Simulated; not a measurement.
# Be2W2Se4S, r2SCAN: a self-consistent calculation at fixed positions

Program: an electronic-structure code (development build), plane waves with its own PAW datasets. The cell is a crystal's, with a point defect. It was generated, and needn't be a real material.

## Input

Lengths are in Å, energies in eV and positions fractional. Keys for the starting density, mixing and convergence are left out.

```yaml
crystal:
  lattice:
    - [-3.866674, 3.693522, 3.254647]
    - [3.864816, -3.653146, 3.204838]
    - [3.76532, 3.551792, -3.207029]
  atoms:
    - { symbol: Be, position: [0.777232, 0.250306, 0.48427] }
    - { symbol: Be, position: [0.234892, 0.742542, 0.516826] }
    - { symbol: W, position: [0.225904, 0.213072, 0.012507] }
    - { symbol: W, position: [0.732325, 0.738897, 0.984863] }
    - { symbol: Se, position: [0.680282, 0.19933, 0.815749] }
    - { symbol: Se, position: [0.157766, 0.306183, 0.471763] }
    - { symbol: Se, position: [0.379513, 0.824668, 0.157035] }
    - { symbol: Se, position: [0.850468, 0.673364, 0.510482] }
    - { symbol: S, position: [0.483109, 0.300056, 0.565663] }
kpoints:
  mp_grid: { grid: [4, 4, 4], shift: [0.0, 0.5, 0.5] }
magnetization:
  spin_polarized: false
scf:
  occupations: { method: fermi_dirac }
  lower_state_search: "off"
hamiltonian:
  pseudopotentials: { kind: paw }
  xc: r2scan
total_charge: -1
basis:
  ecutwfc: 500
```

## Result

- Free energy: -43776.7208 eV per cell, -4864.0801 eV per atom (its zero depends on the PAW datasets)
- Energy extrapolated to zero smearing: -43776.5816 eV per cell
- Valence electrons: 103
- k-points at the start of the run: 32
- Spin: not polarised

Electrons near each atom are the smooth valence density's integral over a sphere (radii in Å: Be 1.31, W 1.40, Se 1.40, S 1.32). The spheres may overlap, only waves up to 11 Å⁻¹ are summed, and the values aren't ionic charges.

| Atom | Electrons |
|---|---|
| Be 1 | 2.04 |
| Be 2 | 1.62 |
| W 3 | 11.99 |
| W 4 | 12.05 |
| Se 5 | 15.37 |
| Se 6 | 15.58 |
| Se 7 | 15.01 |
| Se 8 | 15.12 |
| S 9 | 6.29 |

Long-wave Fourier components of the smooth valence density, as its integral over the cell times exp(-iG·r), in electrons:

| h k l | d, Å | Re | Im |
|---|---|---|---|
| 1 -1 0 | 5.325 | 9.09 | -2.71 |
| 0 0 1 | 5.182 | 1.22 | 1.55 |
| 1 0 -1 | 4.930 | 4.26 | 0.23 |
| 0 1 0 | 4.928 | -0.18 | -5.28 |
| 1 0 0 | 4.852 | -3.68 | 2.18 |
| 0 1 -1 | 4.790 | 0.52 | 7.63 |
| 1 -1 -1 | 3.814 | -14.0 | 7.27 |
| 1 -1 1 | 3.621 | 2.46 | 3.74 |
| 1 1 -1 | 3.229 | 28.8 | -15.3 |
| 2 -1 -1 | 3.026 | -22.6 | 4.10 |
| 1 -2 0 | 3.010 | -20.9 | 4.85 |
| 0 1 1 | 2.972 | 29.3 | 2.86 |
| 1 0 -2 | 2.958 | 29.3 | -10.1 |
| 2 -1 0 | 2.958 | 34.9 | -5.24 |

This state isn't known to be the ground state.
